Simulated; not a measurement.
# Ba2Cd2Sb2F2, r2SCAN: a self-consistent calculation at fixed positions

Program: an electronic-structure code (development build), plane waves with its own PAW datasets. The cell is strained, with displaced atoms. It was generated, and needn't be a real material.

## Input

Lengths are in Å, energies in eV and positions fractional. Keys for the starting density, mixing and convergence are left out.

```yaml
crystal:
  lattice:
    - [4.718179, -0.048215, -0.13235]
    - [-0.048215, 4.53087, -0.073302]
    - [-0.28151, -0.155913, 10.013443]
  atoms:
    - { symbol: Ba, position: [0.257482, 0.303849, 0.326144] }
    - { symbol: Ba, position: [0.744044, 0.763401, 0.638001] }
    - { symbol: Cd, position: [0.297367, 0.777092, 0.961796] }
    - { symbol: Cd, position: [0.776295, 0.207291, 0.996595] }
    - { symbol: Sb, position: [0.308172, 0.242078, 0.820058] }
    - { symbol: Sb, position: [0.758562, 0.762868, 0.201275] }
    - { symbol: F, position: [0.250071, 0.731061, 0.491789] }
    - { symbol: F, position: [0.690302, 0.237146, 0.4869] }
kpoints:
  mp_grid: { grid: [4, 4, 2], shift: [0.0, 0.5, 0.5] }
magnetization:
  spin_polarized: false
scf:
  occupations: { method: fermi_dirac, width: 0.0948 }
  lower_state_search: "off"
hamiltonian:
  pseudopotentials: { kind: paw }
  xc: r2scan
basis:
  ecutwfc: 500
```

## Result

- Free energy: -43092.2077 eV per cell, -5386.5260 eV per atom (its zero depends on the PAW datasets)
- Energy extrapolated to zero smearing: -43092.2075 eV per cell
- Valence electrons: 104
- k-points at the start of the run: 16
- Spin: not polarised

Electrons near each atom are the smooth valence density's integral over a sphere (radii in Å: Ba 1.40, Cd 1.40, Sb 1.40, F 0.96). The spheres may overlap, only waves up to 11 Å⁻¹ are summed, and the values aren't ionic charges.

| Atom | Electrons |
|---|---|
| Ba 1 | 7.36 |
| Ba 2 | 7.30 |
| Cd 3 | 18.80 |
| Cd 4 | 18.71 |
| Sb 5 | 13.30 |
| Sb 6 | 13.15 |
| F 7 | 6.71 |
| F 8 | 6.71 |

Long-wave Fourier components of the smooth valence density, as its integral over the cell times exp(-iG·r), in electrons:

| h k l | d, Å | Re | Im |
|---|---|---|---|
| 0 0 1 | 9.998 | 24.5 | 2.14 |
| 0 0 2 | 4.999 | 22.6 | 11.6 |
| 1 0 0 | 4.712 | -8.67 | 0.79 |
| 0 1 0 | 4.528 | 7.00 | 0.58 |
| 1 0 -1 | 4.358 | -15.7 | 4.42 |
| 0 1 -1 | 4.176 | -0.42 | -4.93 |
| 1 0 1 | 4.172 | 13.8 | -5.68 |
| 0 1 1 | 4.075 | 16.6 | -0.26 |
| 1 0 -2 | 3.530 | -28.3 | 6.57 |
| 0 1 -2 | 3.412 | -9.41 | -1.16 |
| 1 0 2 | 3.336 | 23.7 | -4.06 |
| 0 0 3 | 3.333 | 4.05 | 14.2 |
| 0 1 2 | 3.303 | 19.9 | -1.62 |
| 1 -1 0 | 3.302 | -12.3 | 4.81 |

This state isn't known to be the ground state.
